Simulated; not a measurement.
# Eu2In2Pd10, a composed functional: a self-consistent calculation at fixed positions

Program: an electronic-structure code (development build), plane waves with its own PAW datasets. The cell is a known structure type with other elements put in, at an estimated volume. It was generated, and needn't be a real material.

## Input

Lengths are in Å, energies in eV and positions fractional. Keys for the starting density, mixing and convergence are left out.

```yaml
crystal:
  lattice:
    - [5.214517, 0.0, 0.0]
    - [-2.607259, 4.515907, 0.0]
    - [-2.607259, 1.505302, 10.428082]
  atoms:
    - { symbol: Eu, position: [0.0, 0.0, 0.0] }
    - { symbol: Eu, position: [0.5, 0.5, 0.5001] }
    - { symbol: In, position: [0.38966, 0.61034, 0.16908] }
    - { symbol: In, position: [0.61034, 0.38966, 0.83092] }
    - { symbol: Pd, position: [0.16594, 0.83406, 0.49782] }
    - { symbol: Pd, position: [0.83406, 0.16594, 0.50218] }
    - { symbol: Pd, position: [0.69767, 0.30233, 0.09291] }
    - { symbol: Pd, position: [0.30233, 0.69767, 0.90709] }
    - { symbol: Pd, position: [0.43144, 0.06816, 0.29502] }
    - { symbol: Pd, position: [0.93184, 0.06826, 0.29502] }
    - { symbol: Pd, position: [0.93174, 0.56856, 0.29502] }
    - { symbol: Pd, position: [0.06816, 0.43144, 0.70498] }
    - { symbol: Pd, position: [0.06826, 0.93184, 0.70498] }
    - { symbol: Pd, position: [0.56856, 0.93174, 0.70498] }
kpoints:
  mp_grid: { grid: [4, 4, 2], shift: [0.5, 0.5, 0.5] }
magnetization:
  spin_polarized: false
scf:
  occupations: { method: fermi_dirac }
  lower_state_search: "off"
hamiltonian:
  pseudopotentials: { kind: paw }
  xc: { exchange: b88, correlation: lda }
basis:
  ecutwfc: 420
```

## Result

- Free energy: -99496.9686 eV per cell, -7106.9263 eV per atom (its zero depends on the PAW datasets)
- Energy extrapolated to zero smearing: -99496.4396 eV per cell
- Valence electrons: 240
- k-points at the start of the run: 16
- Spin: not polarised

Electrons near each atom are the smooth valence density's integral over a sphere (radii in Å: Eu 1.40, In 1.40, Pd 1.40). The spheres may overlap, only waves up to 11 Å⁻¹ are summed, and the values aren't ionic charges.

| Atom | Electrons |
|---|---|
| Eu 1 | 14.75 |
| Eu 2 | 14.80 |
| In 3 | 11.54 |
| In 4 | 11.54 |
| Pd 5 | 17.60 |
| Pd 6 | 17.60 |
| Pd 7 | 17.44 |
| Pd 8 | 17.44 |
| Pd 9 | 17.61 |
| Pd 10 | 17.60 |
| Pd 11 | 17.61 |
| Pd 12 | 17.61 |
| Pd 13 | 17.60 |
| Pd 14 | 17.61 |

Long-wave Fourier components of the smooth valence density, as its integral over the cell times exp(-iG·r), in electrons:

| h k l | d, Å | Re | Im |
|---|---|---|---|
| 0 0 1 | 10.428 | -22.8 | 0.01 |
| 0 0 2 | 5.214 | -19.1 | -0.02 |
| 0 1 0 | 4.470 | 16.8 | 0.00 |
| 1 -1 -1 | 4.470 | 16.8 | -0.01 |
| 1 0 0 | 4.470 | 16.8 | 0.00 |
| 0 1 1 | 4.339 | -27.6 | -0.01 |
| 1 -1 0 | 4.339 | -27.7 | 0.00 |
| 1 0 -1 | 4.339 | -27.6 | 0.01 |
| 0 1 -1 | 3.911 | 2.95 | 0.01 |
| 1 -1 -2 | 3.911 | 2.94 | 0.01 |
| 1 0 1 | 3.911 | 2.95 | -0.01 |
| 0 1 2 | 3.662 | -11.8 | 0.01 |
| 1 -1 1 | 3.662 | -11.8 | 0.01 |
| 1 0 -2 | 3.662 | -11.8 | -0.01 |

A later search on this cell and these settings reached a state 3.8 meV per atom lower, so the state above isn't the ground state.
